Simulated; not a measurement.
# Se4In2Tl2, PBE: a self-consistent calculation at fixed positions

Program: an electronic-structure code (development build), plane waves with its own PAW datasets. The cell is strained, with displaced atoms. It was generated, and needn't be a real material.

## Input

Lengths are in Å, energies in eV and positions fractional. Keys for the starting density, mixing and convergence are left out.

```yaml
crystal:
  lattice:
    - [-3.913535, 3.888753, 3.395051]
    - [3.872929, -3.835188, 3.284408]
    - [3.904873, 3.826526, -3.332117]
  atoms:
    - { symbol: Se, position: [0.671947, 0.172776, 0.83993] }
    - { symbol: Se, position: [0.168451, 0.3298, 0.496502] }
    - { symbol: Se, position: [0.329463, 0.833098, 0.162402] }
    - { symbol: Se, position: [0.832611, 0.65439, 0.497405] }
    - { symbol: In, position: [0.234897, 0.230961, 0.984346] }
    - { symbol: In, position: [0.73495, 0.731902, 0.991724] }
    - { symbol: Tl, position: [0.754059, 0.245185, 0.50452] }
    - { symbol: Tl, position: [0.264805, 0.754126, 0.503179] }
kpoints:
  mp_grid: { grid: [4, 4, 4], shift: [0.5, 0.0, 0.5] }
magnetization:
  spin_polarized: false
scf:
  occupations: { method: fermi_dirac }
  lower_state_search: "off"
hamiltonian:
  pseudopotentials: { kind: paw }
  xc: pbe
basis:
  ecutwfc: 420
```

## Result

- Free energy: -55959.6534 eV per cell, -6994.9567 eV per atom (its zero depends on the PAW datasets)
- Energy extrapolated to zero smearing: -55959.6453 eV per cell
- Valence electrons: 116
- k-points at the start of the run: 32
- Spin: not polarised

Electrons near each atom are the smooth valence density's integral over a sphere (radii in Å: Se 1.40, In 1.40, Tl 1.40). The spheres may overlap, only waves up to 11 Å⁻¹ are summed, and the values aren't ionic charges.

| Atom | Electrons |
|---|---|
| Se 1 | 15.17 |
| Se 2 | 15.15 |
| Se 3 | 15.15 |
| Se 4 | 15.15 |
| In 5 | 11.28 |
| In 6 | 11.28 |
| Tl 7 | 11.66 |
| Tl 8 | 11.63 |

Long-wave Fourier components of the smooth valence density, as the integral over the cell of the density times exp(-iG·r), in electrons:

| h k l | d, Å | Re | Im |
|---|---|---|---|
| 1 -1 0 | 5.483 | -14.0 | -0.31 |
| 0 0 1 | 5.471 | -12.7 | 1.44 |
| 1 0 -1 | 5.098 | 0.41 | 0.30 |
| 1 0 0 | 5.090 | -0.17 | 0.05 |
| 0 1 0 | 5.037 | -0.50 | -0.94 |
| 0 1 -1 | 5.009 | -0.01 | 0.56 |
| 1 -1 -1 | 3.889 | 10.2 | -1.79 |
| 1 -1 1 | 3.857 | 9.83 | -0.17 |
| 1 1 -1 | 3.339 | 15.3 | -1.44 |
| 2 -1 -1 | 3.106 | -34.5 | 1.55 |
| 2 -1 0 | 3.096 | 33.1 | -1.23 |
| 1 0 -2 | 3.083 | 31.7 | -0.17 |
| 1 0 1 | 3.079 | -32.3 | 0.11 |
| 0 1 1 | 3.074 | 33.7 | 0.30 |

This state isn't known to be the ground state.
